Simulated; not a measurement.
# Pb2Bi2Cl2O3Ge, r2SCAN: a self-consistent calculation at fixed positions

Program: an electronic-structure code (development build), plane waves with its own PAW datasets. The cell is a crystal's, with a point defect. It was generated, and needn't be a real material.

## Input

Lengths are in Å, energies in eV and positions fractional. Keys for the starting density, mixing and convergence are left out.

```yaml
crystal:
  lattice:
    - [-5.694635, -0.057036, -0.067662]
    - [-0.056509, -5.674503, 0.051623]
    - [2.92202, -0.029008, 6.440456]
  atoms:
    - { symbol: Pb, position: [0.394395, 0.74582, 0.77952] }
    - { symbol: Pb, position: [0.62061, 0.256362, 0.234392] }
    - { symbol: Bi, position: [0.106845, 0.757591, 0.185543] }
    - { symbol: Bi, position: [0.91659, 0.263045, 0.825] }
    - { symbol: Cl, position: [0.747268, 0.759358, 0.492945] }
    - { symbol: Cl, position: [0.26024, 0.245834, 0.505045] }
    - { symbol: O, position: [0.760593, 0.004552, 0.008598] }
    - { symbol: Ge, position: [0.253068, 0.493096, 0.995246] }
    - { symbol: O, position: [0.255388, 0.998808, 0.004239] }
    - { symbol: O, position: [0.75964, 0.500554, 0.995193] }
kpoints:
  mp_grid: { grid: [4, 3, 3], shift: [0.0, 0.5, 0.5] }
magnetization:
  spin_polarized: false
scf:
  occupations: { method: fermi_dirac }
  lower_state_search: "off"
hamiltonian:
  pseudopotentials: { kind: paw }
  xc: r2scan
total_charge: -1
basis:
  ecutwfc: 500
```

## Result

- Free energy: -56827.3335 eV per cell, -5682.7333 eV per atom (its zero depends on the PAW datasets)
- Energy extrapolated to zero smearing: -56827.2802 eV per cell
- Valence electrons: 105
- k-points at the start of the run: 19
- Spin: not polarised

Electrons near each atom are the smooth valence density's integral over a sphere (radii in Å: Pb 1.40, Bi 1.40, Cl 1.28, O 0.95, Ge 1.40). The spheres may overlap, only waves up to 11 Å⁻¹ are summed, and the values aren't ionic charges.

| Atom | Electrons |
|---|---|
| Pb 1 | 12.02 |
| Pb 2 | 12.02 |
| Bi 3 | 12.88 |
| Bi 4 | 13.01 |
| Cl 5 | 6.22 |
| Cl 6 | 6.22 |
| O 7 | 5.61 |
| Ge 8 | 14.00 |
| O 9 | 5.64 |
| O 10 | 5.65 |

Long-wave Fourier components of the smooth valence density, as its integral over the cell times exp(-iG·r), in electrons:

| h k l | d, Å | Re | Im |
|---|---|---|---|
| 0 0 1 | 6.404 | 31.6 | -0.46 |
| 0 1 0 | 5.673 | -7.45 | -0.63 |
| 1 0 -1 | 5.249 | 3.51 | -7.45 |
| 1 0 0 | 5.157 | 2.43 | -7.29 |
| 0 1 1 | 4.286 | -7.22 | -2.34 |
| 0 1 -1 | 4.208 | -6.77 | 1.64 |
| 1 1 -1 | 3.874 | -12.9 | 6.88 |
| 1 1 0 | 3.866 | 13.6 | 4.30 |
| 1 -1 -1 | 3.831 | 13.4 | 6.47 |
| 1 -1 0 | 3.768 | -13.1 | 6.53 |
| 1 0 -2 | 3.455 | 7.44 | -5.46 |
| 1 0 1 | 3.377 | 7.31 | -6.32 |
| 0 0 2 | 3.202 | 5.95 | 2.27 |
| 1 -1 -2 | 2.954 | 34.6 | 6.39 |

This state isn't known to be the ground state.
